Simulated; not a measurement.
# Cs2GaAgCl6, LDA: a self-consistent calculation at fixed positions

Program: an electronic-structure code (development build), plane waves with its own PAW datasets. The cell is a known structure type with other elements put in, at an estimated volume. It was generated, and needn't be a real material.

## Input

Lengths are in Å, energies in eV and positions fractional. Keys for the starting density, mixing and convergence are left out.

```yaml
crystal:
  lattice:
    - [0.0, 5.231576, 5.231576]
    - [5.231576, 0.0, 5.231576]
    - [5.231576, 5.231576, 0.0]
  atoms:
    - { symbol: Cs, position: [0.25, 0.25, 0.25] }
    - { symbol: Cs, position: [0.75, 0.75, 0.75] }
    - { symbol: Ga, position: [0.0, 0.0, 0.0] }
    - { symbol: Ag, position: [0.5, 0.5, 0.5] }
    - { symbol: Cl, position: [0.75373, 0.24627, 0.24627] }
    - { symbol: Cl, position: [0.24627, 0.75373, 0.24627] }
    - { symbol: Cl, position: [0.24627, 0.75373, 0.75373] }
    - { symbol: Cl, position: [0.75373, 0.24627, 0.75373] }
    - { symbol: Cl, position: [0.24627, 0.24627, 0.75373] }
    - { symbol: Cl, position: [0.75373, 0.75373, 0.24627] }
kpoints:
  mp_grid: { grid: [3, 3, 3], shift: [0.0, 0.0, 0.0] }
magnetization:
  spin_polarized: false
scf:
  occupations: { method: gaussian, width: 0.2784 }
  lower_state_search: "off"
hamiltonian:
  pseudopotentials: { kind: paw }
  xc: lda
basis:
  ecutwfc: 420
```

## Result

- Free energy: -28452.2063 eV per cell, -2845.2206 eV per atom (its zero depends on the PAW datasets)
- Energy extrapolated to zero smearing: -28452.1935 eV per cell
- Valence electrons: 92
- k-points at the start of the run: 4
- Spin: not polarised

Electrons near each atom are the smooth valence density's integral over a sphere (radii in Å: Cs 1.40, Ga 1.40, Ag 1.40, Cl 1.28). The spheres may overlap, only waves up to 11 Å⁻¹ are summed, and the values aren't ionic charges.

| Atom | Electrons |
|---|---|
| Cs 1 | 6.64 |
| Cs 2 | 6.64 |
| Ga 3 | 11.61 |
| Ag 4 | 17.90 |
| Cl 5 | 6.14 |
| Cl 6 | 6.14 |
| Cl 7 | 6.14 |
| Cl 8 | 6.14 |
| Cl 9 | 6.14 |
| Cl 10 | 6.14 |

Long-wave Fourier components of the smooth valence density, as its integral over the cell times exp(-iG·r), in electrons:

| h k l | d, Å | Re | Im |
|---|---|---|---|
| 0 0 1 | 6.041 | -4.59 | 0.00 |
| 0 1 0 | 6.041 | -4.59 | 0.00 |
| 1 0 0 | 6.041 | -4.59 | 0.00 |
| 1 1 1 | 6.041 | -4.59 | 0.00 |
| 0 1 1 | 5.232 | 26.6 | 0.00 |
| 1 0 1 | 5.232 | 26.6 | 0.00 |
| 1 1 0 | 5.232 | 26.6 | 0.00 |
| 0 1 -1 | 3.699 | 23.6 | 0.00 |
| 1 0 -1 | 3.699 | 23.6 | 0.00 |
| 1 2 1 | 3.699 | 23.6 | 0.00 |
| 1 -1 0 | 3.699 | 23.6 | 0.00 |
| 2 1 1 | 3.699 | 23.6 | 0.00 |
| 1 1 2 | 3.699 | 23.6 | 0.00 |
| 0 2 1 | 3.155 | -4.06 | 0.00 |

This state isn't known to be the ground state.
